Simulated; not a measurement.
# Cl4Os, HSE06: a self-consistent calculation at fixed positions

Program: an electronic-structure code (development build), plane waves with its own PAW datasets. The cell is strained, with displaced atoms. It was generated, and needn't be a real material.

## Input

Lengths are in Å, energies in eV and positions fractional. Keys for the starting density, mixing and convergence are left out.

```yaml
crystal:
  lattice:
    - [3.87218, 4.016349, 0.00815]
    - [3.90197, -4.044718, -0.009157]
    - [0.000452, -0.0074, -3.511544]
  atoms:
    - { symbol: Cl, position: [0.21629, 0.822193, 0.548156] }
    - { symbol: Cl, position: [0.835448, 0.155961, 0.50863] }
    - { symbol: Os, position: [0.028179, 0.014171, 0.950993] }
    - { symbol: Cl, position: [0.318922, 0.307065, 0.94943] }
    - { symbol: Cl, position: [0.761477, 0.707406, 0.945733] }
kpoints:
  mp_grid: { grid: [2, 2, 4], shift: [0, 0, 0] }
magnetization:
  spin_polarized: false
scf:
  occupations: { method: cold, width: 0.0178 }
hamiltonian:
  pseudopotentials: { kind: paw }
  xc: hse06
basis:
  ecutwfc: 420
```

## Result

The hybrid ran on the mesh above. Its free energy and density were then corrected to a 3×3×5 mesh, by adding the change that a PBE run showed between the two meshes.

- Free energy: -15706.4224 eV per cell, -3141.2845 eV per atom (its zero depends on the PAW datasets)
- Valence electrons: 44
- k-points at the start of the run: 12
- Spin: not polarised

Electrons near each atom are the smooth valence density's integral over a sphere (radii in Å: Cl 1.28, Os 1.40). The spheres may overlap, only waves up to 11 Å⁻¹ are summed, and the values aren't ionic charges.

| Atom | Electrons |
|---|---|
| Cl 1 | 6.48 |
| Cl 2 | 6.60 |
| Os 3 | 15.48 |
| Cl 4 | 6.27 |
| Cl 5 | 6.32 |

Long-wave Fourier components of the smooth valence density, as its integral over the cell times exp(-iG·r), in electrons:

| h k l | d, Å | Re | Im |
|---|---|---|---|
| 0 1 0 | 5.616 | 15.3 | -0.61 |
| 1 0 0 | 5.575 | 15.1 | -2.46 |
| 1 -1 0 | 4.030 | 14.8 | -1.60 |
| 1 1 0 | 3.887 | 11.7 | -1.34 |
| 0 0 1 | 3.511 | 9.56 | 7.36 |
| 0 1 1 | 2.982 | 2.51 | 1.88 |
| 1 0 -1 | 2.975 | 3.63 | -3.64 |
| 0 1 -1 | 2.973 | 3.75 | -3.37 |
| 1 0 1 | 2.968 | 5.93 | 1.64 |
| 0 2 0 | 2.808 | 0.08 | -1.42 |
| 2 0 0 | 2.788 | -1.55 | 1.40 |
| 1 -1 -1 | 2.653 | 15.1 | -6.09 |
| 1 -1 1 | 2.642 | 16.6 | 0.77 |
| 1 1 1 | 2.606 | -2.33 | 1.72 |

This state isn't known to be the ground state.
